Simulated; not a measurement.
# Ir4Ce2Sn4, r2SCAN: a self-consistent calculation at fixed positions

Program: an electronic-structure code (development build), plane waves with its own PAW datasets. The cell is a crystal's, with a point defect. It was generated, and needn't be a real material.

## Input

Lengths are in Å, energies in eV and positions fractional. Keys for the starting density, mixing and convergence are left out.

```yaml
crystal:
  lattice:
    - [4.505101, 0.004115, -0.005111]
    - [0.004115, 4.431362, -0.01283]
    - [-0.01141, -0.028644, 10.134514]
  atoms:
    - { symbol: Ir, position: [0.995444, 0.50424, 0.633872] }
    - { symbol: Ir, position: [0.49482, 0.0033, 0.363933] }
    - { symbol: Ce, position: [0.99745, 0.49522, 0.241319] }
    - { symbol: Ce, position: [0.490391, 0.000164, 0.759306] }
    - { symbol: Sn, position: [0.984438, 0.993762, 0.489695] }
    - { symbol: Ir, position: [0.501883, 0.490619, 0.498157] }
    - { symbol: Ir, position: [0.987122, 0.986918, 0.004822] }
    - { symbol: Sn, position: [0.508924, 0.502651, 0.997918] }
    - { symbol: Sn, position: [0.999988, 0.491671, 0.887124] }
    - { symbol: Sn, position: [0.498163, 0.993384, 0.106156] }
kpoints:
  mp_grid: { grid: [4, 4, 2], shift: [0.0, 0.5, 0.0] }
magnetization:
  spin_polarized: false
scf:
  occupations: { method: fermi_dirac }
  lower_state_search: standard
hamiltonian:
  pseudopotentials: { kind: paw }
  xc: r2scan
basis:
  ecutwfc: 500
```

## Result

- Free energy: -85128.5715 eV per cell, -8512.8572 eV per atom (its zero depends on the PAW datasets)
- Energy extrapolated to zero smearing: -85128.3406 eV per cell
- Valence electrons: 148
- k-points at the start of the run: 16
- Spin: not polarised

Electrons near each atom are the smooth valence density's integral over a sphere (radii in Å: Ir 1.40, Ce 1.40, Sn 1.40). The spheres may overlap, only waves up to 11 Å⁻¹ are summed, and the values aren't ionic charges.

| Atom | Electrons |
|---|---|
| Ir 1 | 16.10 |
| Ir 2 | 16.17 |
| Ce 3 | 9.26 |
| Ce 4 | 9.25 |
| Sn 5 | 12.54 |
| Ir 6 | 15.95 |
| Ir 7 | 16.46 |
| Sn 8 | 12.92 |
| Sn 9 | 12.92 |
| Sn 10 | 12.99 |

Long-wave Fourier components of the smooth valence density, as its integral over the cell times exp(-iG·r), in electrons:

| h k l | d, Å | Re | Im |
|---|---|---|---|
| 0 0 1 | 10.134 | 0.24 | -1.08 |
| 0 0 2 | 5.067 | 34.7 | 1.42 |
| 1 0 0 | 4.505 | 0.12 | 2.37 |
| 0 1 0 | 4.431 | 0.14 | 0.65 |
| 1 0 -1 | 4.120 | 4.71 | -16.9 |
| 1 0 1 | 4.113 | 4.63 | 17.7 |
| 0 1 -1 | 4.069 | 5.41 | 20.7 |
| 0 1 1 | 4.052 | 5.42 | -17.9 |
| 0 0 3 | 3.378 | 8.27 | -2.93 |
| 1 0 -2 | 3.371 | -1.04 | 8.37 |
| 1 0 2 | 3.363 | 0.04 | -3.10 |
| 0 1 -2 | 3.345 | -0.92 | -4.75 |
| 0 1 2 | 3.326 | 1.79 | 6.58 |
| 1 1 0 | 3.162 | -9.85 | 1.22 |

This state isn't known to be the ground state.
